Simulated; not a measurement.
# O6HfPr2H6, r2SCAN: a self-consistent calculation at fixed positions

Program: an electronic-structure code (development build), plane waves with its own PAW datasets. The cell is a known structure type with other elements put in, at an estimated volume. It was generated, and needn't be a real material.

## Input

Lengths are in Å, energies in eV and positions fractional. Keys for the starting density, mixing and convergence are left out.

```yaml
crystal:
  lattice:
    - [3.16385546, 1.82665328, 4.99278687]
    - [-3.16385546, 1.82665328, 4.99278687]
    - [0.0, -3.65330656, 4.99278687]
  atoms:
    - { symbol: O, position: [0.587, 0.866, 0.29] }
    - { symbol: O, position: [0.29, 0.587, 0.866] }
    - { symbol: O, position: [0.866, 0.29, 0.587] }
    - { symbol: O, position: [0.413, 0.134, 0.71] }
    - { symbol: O, position: [0.71, 0.413, 0.134] }
    - { symbol: O, position: [0.134, 0.71, 0.413] }
    - { symbol: Hf, position: [0.5, 0.5, 0.5] }
    - { symbol: Pr, position: [0.8323, 0.8324, 0.8323] }
    - { symbol: Pr, position: [0.1677, 0.1676, 0.1677] }
    - { symbol: H, position: [0.64, 0.94, 0.37] }
    - { symbol: H, position: [0.37, 0.64, 0.94] }
    - { symbol: H, position: [0.94, 0.37, 0.64] }
    - { symbol: H, position: [0.36, 0.06, 0.63] }
    - { symbol: H, position: [0.63, 0.36, 0.06] }
    - { symbol: H, position: [0.06, 0.63, 0.36] }
kpoints:
  mp_grid: { grid: [4, 4, 4], shift: [0.0, 0.0, 0.0] }
magnetization:
  spin_polarized: false
scf:
  occupations: { method: tetrahedron }
  lower_state_search: standard
hamiltonian:
  pseudopotentials: { kind: paw }
  xc: r2scan
basis:
  ecutwfc: 500
```

## Result

- Free energy: -33142.4867 eV per cell, -2209.4991 eV per atom (its zero depends on the PAW datasets)
- Valence electrons: 94
- k-points at the start of the run: 36
- Spin: not polarised

Electrons near each atom are the smooth valence density's integral over a sphere (radii in Å: O 0.95, Hf 1.40, Pr 1.40, H 0.66). The spheres may overlap, only waves up to 11 Å⁻¹ are summed, and the values aren't ionic charges.

| Atom | Electrons |
|---|---|
| O 1 | 5.82 |
| O 2 | 5.82 |
| O 3 | 5.82 |
| O 4 | 5.82 |
| O 5 | 5.82 |
| O 6 | 5.82 |
| Hf 7 | 24.08 |
| Pr 8 | 10.47 |
| Pr 9 | 10.47 |
| H 10 | 0.89 |
| H 11 | 0.89 |
| H 12 | 0.89 |
| H 13 | 0.89 |
| H 14 | 0.89 |
| H 15 | 0.89 |

Long-wave Fourier components of the smooth valence density, as its integral over the cell times exp(-iG·r), in electrons:

| h k l | d, Å | Re | Im |
|---|---|---|---|
| 0 0 1 | 5.146 | -18.2 | 0.00 |
| 0 1 0 | 5.146 | -18.2 | 0.00 |
| 1 0 0 | 5.146 | -18.2 | 0.00 |
| 1 1 1 | 4.993 | -37.6 | 0.00 |
| 1 1 0 | 4.423 | 15.4 | 0.00 |
| 0 1 1 | 4.423 | 15.4 | 0.00 |
| 1 0 1 | 4.423 | 15.3 | 0.00 |
| 0 1 -1 | 3.164 | 15.9 | 0.00 |
| 1 0 -1 | 3.164 | 15.9 | 0.00 |
| 1 -1 0 | 3.164 | 15.9 | 0.00 |
| 1 1 2 | 3.092 | 8.87 | 0.00 |
| 1 2 1 | 3.092 | 8.87 | 0.00 |
| 2 1 1 | 3.092 | 8.87 | 0.00 |
| 1 1 -1 | 2.695 | -5.68 | 0.00 |

This state isn't known to be the ground state.
